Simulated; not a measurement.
# F6NaBiEu2, a composed functional: a self-consistent calculation at fixed positions

Program: an electronic-structure code (development build), plane waves with its own PAW datasets. The cell is a known structure type with other elements put in, at an estimated volume. It was generated, and needn't be a real material.

## Input

Lengths are in Å, energies in eV and positions fractional. Keys for the starting density, mixing and convergence are left out.

```yaml
crystal:
  lattice:
    - [0.0, 4.44073, 4.44073]
    - [4.44073, 0.0, 4.44073]
    - [4.44073, 4.44073, 0.0]
  atoms:
    - { symbol: F, position: [0.76, 0.24, 0.24] }
    - { symbol: F, position: [0.24, 0.76, 0.24] }
    - { symbol: F, position: [0.24, 0.76, 0.76] }
    - { symbol: F, position: [0.76, 0.24, 0.76] }
    - { symbol: F, position: [0.24, 0.24, 0.76] }
    - { symbol: F, position: [0.76, 0.76, 0.24] }
    - { symbol: Na, position: [0.5, 0.5, 0.5] }
    - { symbol: Bi, position: [0.0, 0.0, 0.0] }
    - { symbol: Eu, position: [0.25, 0.25, 0.25] }
    - { symbol: Eu, position: [0.75, 0.75, 0.75] }
kpoints:
  mp_grid: { grid: [4, 4, 4], shift: [0.0, 0.0, 0.0] }
magnetization:
  spin_polarized: false
scf:
  occupations: { method: fermi_dirac }
  lower_state_search: "off"
hamiltonian:
  pseudopotentials: { kind: paw }
  xc: { exchange: pbe, correlation: lyp }
basis:
  ecutwfc: 420
```

## Result

- Free energy: -36233.6676 eV per cell, -3623.3668 eV per atom (its zero depends on the PAW datasets)
- Energy extrapolated to zero smearing: -36233.0176 eV per cell
- Valence electrons: 100
- k-points at the start of the run: 8
- Spin: not polarised

Electrons near each atom are the smooth valence density's integral over a sphere (radii in Å: F 0.96, Na 1.40, Bi 1.40, Eu 1.40). The spheres may overlap, only waves up to 11 Å⁻¹ are summed, and the values aren't ionic charges.

| Atom | Electrons |
|---|---|
| F 1 | 6.72 |
| F 2 | 6.72 |
| F 3 | 6.72 |
| F 4 | 6.72 |
| F 5 | 6.72 |
| F 6 | 6.72 |
| Na 7 | 8.46 |
| Bi 8 | 13.07 |
| Eu 9 | 14.73 |
| Eu 10 | 14.73 |

Long-wave Fourier components of the smooth valence density, as its integral over the cell times exp(-iG·r), in electrons:

| h k l | d, Å | Re | Im |
|---|---|---|---|
| 0 0 1 | 5.128 | 6.04 | 0.00 |
| 0 1 0 | 5.128 | 6.04 | 0.00 |
| 1 0 0 | 5.128 | 6.04 | 0.00 |
| 1 1 1 | 5.128 | 6.04 | 0.00 |
| 0 1 1 | 4.441 | 5.85 | 0.00 |
| 1 0 1 | 4.441 | 5.85 | 0.00 |
| 1 1 0 | 4.441 | 5.85 | 0.00 |
| 1 2 1 | 3.140 | 24.2 | 0.00 |
| 2 1 1 | 3.140 | 24.2 | 0.00 |
| 0 1 -1 | 3.140 | 24.2 | 0.00 |
| 1 0 -1 | 3.140 | 24.2 | 0.00 |
| 1 1 2 | 3.140 | 24.2 | 0.00 |
| 1 -1 0 | 3.140 | 24.2 | 0.00 |
| 0 0 2 | 2.564 | -33.8 | 0.00 |

A later search on this cell and these settings reached a state 37 meV per atom lower, so the state above isn't the ground state.
